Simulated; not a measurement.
# PdH2F2, r2SCAN: a self-consistent calculation at fixed positions

Program: an electronic-structure code (development build), plane waves with its own PAW datasets. The system is an isolated atom, molecule or cluster in a periodic box.

## Input

Lengths are in Å, energies in eV and positions fractional. Keys for the starting density, mixing and convergence are left out.

```yaml
crystal:
  lattice:
    - [12.342661, 0.0, 0.0]
    - [0.0, 12.342661, 0.0]
    - [0.0, 0.0, 12.342661]
  atoms:
    - { symbol: Pd, position: [0.5, 0.5, 0.5] }
    - { symbol: H, position: [0.572406166, 0.572406166, 0.572406166] }
    - { symbol: H, position: [0.572406166, 0.427593834, 0.427593834] }
    - { symbol: F, position: [0.410782286, 0.589217714, 0.410782286] }
    - { symbol: F, position: [0.410782286, 0.410782286, 0.589217714] }
kpoints:
  mp_grid: { grid: [1, 1, 1], shift: [0.0, 0.0, 0.0] }
magnetization:
  spin_polarized: false
scf:
  occupations: { method: gaussian, width: 0.0116 }
  lower_state_search: "off"
hamiltonian:
  pseudopotentials: { kind: paw }
  xc: r2scan
basis:
  ecutwfc: 500
```

## Result

- Free energy: -8631.1279 eV per cell, -1726.2256 eV per atom (its zero depends on the PAW datasets)
- Energy extrapolated to zero smearing: -8631.1279 eV per cell
- Valence electrons: 34
- k-points at the start of the run: 1
- Spin: not polarised

Electrons near each atom are the smooth valence density's integral over a sphere (radii in Å: Pd 1.40, H 0.66, F 0.96). The spheres may overlap, only waves up to 11 Å⁻¹ are summed, and the values aren't ionic charges.

| Atom | Electrons |
|---|---|
| Pd 1 | 17.64 |
| H 2 | 0.64 |
| H 3 | 0.64 |
| F 4 | 6.66 |
| F 5 | 6.66 |

Long-wave Fourier components of the smooth valence density, as its integral over the cell times exp(-iG·r), in electrons:

| h k l | d, Å | Re | Im |
|---|---|---|---|
| 0 0 1 | 12.343 | -30.8 | 0.00 |
| 0 1 0 | 12.343 | -30.8 | 0.00 |
| 1 0 0 | 12.343 | -30.8 | -6.76 |
| 0 1 1 | 8.728 | 31.8 | 0.00 |
| 0 1 -1 | 8.728 | 24.4 | 0.00 |
| 1 0 1 | 8.728 | 28.1 | 5.56 |
| 1 0 -1 | 8.728 | 28.1 | 5.56 |
| 1 1 0 | 8.728 | 28.1 | 5.56 |
| 1 -1 0 | 8.728 | 28.1 | 5.56 |
| 1 1 1 | 7.126 | -28.9 | -6.79 |
| 1 1 -1 | 7.126 | -22.7 | -2.35 |
| 1 -1 1 | 7.126 | -22.7 | -2.35 |
| 1 -1 -1 | 7.126 | -28.9 | -6.79 |
| 0 0 2 | 6.171 | 22.7 | 0.00 |

This state isn't known to be the ground state.
